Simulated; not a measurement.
# Lu2Si2Al, HSE06: a self-consistent calculation at fixed positions

Program: an electronic-structure code (development build), plane waves with its own PAW datasets. The cell is strained, with displaced atoms. It was generated, and needn't be a real material.

## Input

Lengths are in Å, energies in eV and positions fractional. Keys for the starting density, mixing and convergence are left out.

```yaml
crystal:
  lattice:
    - [0.014693, 0.010496, 4.00147]
    - [4.193115, -2.854664, 2.008762]
    - [4.125089, 2.77539, -1.977854]
  atoms:
    - { symbol: Lu, position: [0.561138, 0.689148, 0.774741] }
    - { symbol: Lu, position: [0.502505, 0.283591, 0.30648] }
    - { symbol: Si, position: [0.740627, 0.77038, 0.303366] }
    - { symbol: Si, position: [0.165546, 0.276989, 0.73331] }
    - { symbol: Al, position: [0.020896, 0.028129, 0.972493] }
kpoints:
  mp_grid: { grid: [3, 2, 2], shift: [0, 0, 0] }
magnetization:
  spin_polarized: false
scf:
  occupations: { method: gaussian, width: 0.2973 }
hamiltonian:
  pseudopotentials: { kind: paw }
  xc: hse06
basis:
  ecutwfc: 420
```

## Result

The hybrid ran on the mesh above. Its free energy and density were then corrected to a 6×4×4 mesh, by adding the change that a PBE run showed between the two meshes.

- Free energy: -31276.5078 eV per cell, -6255.3016 eV per atom (its zero depends on the PAW datasets)
- Valence electrons: 61
- k-points at the start of the run: 8
- Spin: not polarised

Electrons near each atom are the smooth valence density's integral over a sphere (radii in Å: Lu 1.40, Si 1.40, Al 1.40). The spheres may overlap, only waves up to 11 Å⁻¹ are summed, and the values aren't ionic charges.

| Atom | Electrons |
|---|---|
| Lu 1 | 22.98 |
| Lu 2 | 22.99 |
| Si 3 | 3.54 |
| Si 4 | 3.73 |
| Al 5 | 2.56 |

Long-wave Fourier components of the smooth valence density, as its integral over the cell times exp(-iG·r), in electrons:

| h k l | d, Å | Re | Im |
|---|---|---|---|
| 0 1 0 | 4.710 | -10.7 | -1.33 |
| 0 0 1 | 4.627 | -3.51 | 1.44 |
| 0 1 1 | 4.159 | -31.3 | 5.16 |
| 1 1 0 | 3.616 | 1.82 | -1.36 |
| 1 0 -1 | 3.595 | 8.40 | -1.18 |
| 1 0 0 | 3.272 | -33.4 | 7.14 |
| 1 1 -1 | 3.255 | -35.0 | -5.46 |
| 0 1 -1 | 2.820 | 29.0 | 10.8 |
| 1 2 0 | 2.585 | 28.4 | -0.92 |
| 1 -1 -1 | 2.578 | 26.2 | -0.81 |
| 1 1 1 | 2.565 | 29.0 | -11.0 |
| 1 0 -2 | 2.542 | 27.4 | 8.73 |
| 0 2 1 | 2.507 | 19.6 | -1.78 |
| 0 1 2 | 2.469 | 12.8 | -5.70 |

This state isn't known to be the ground state.
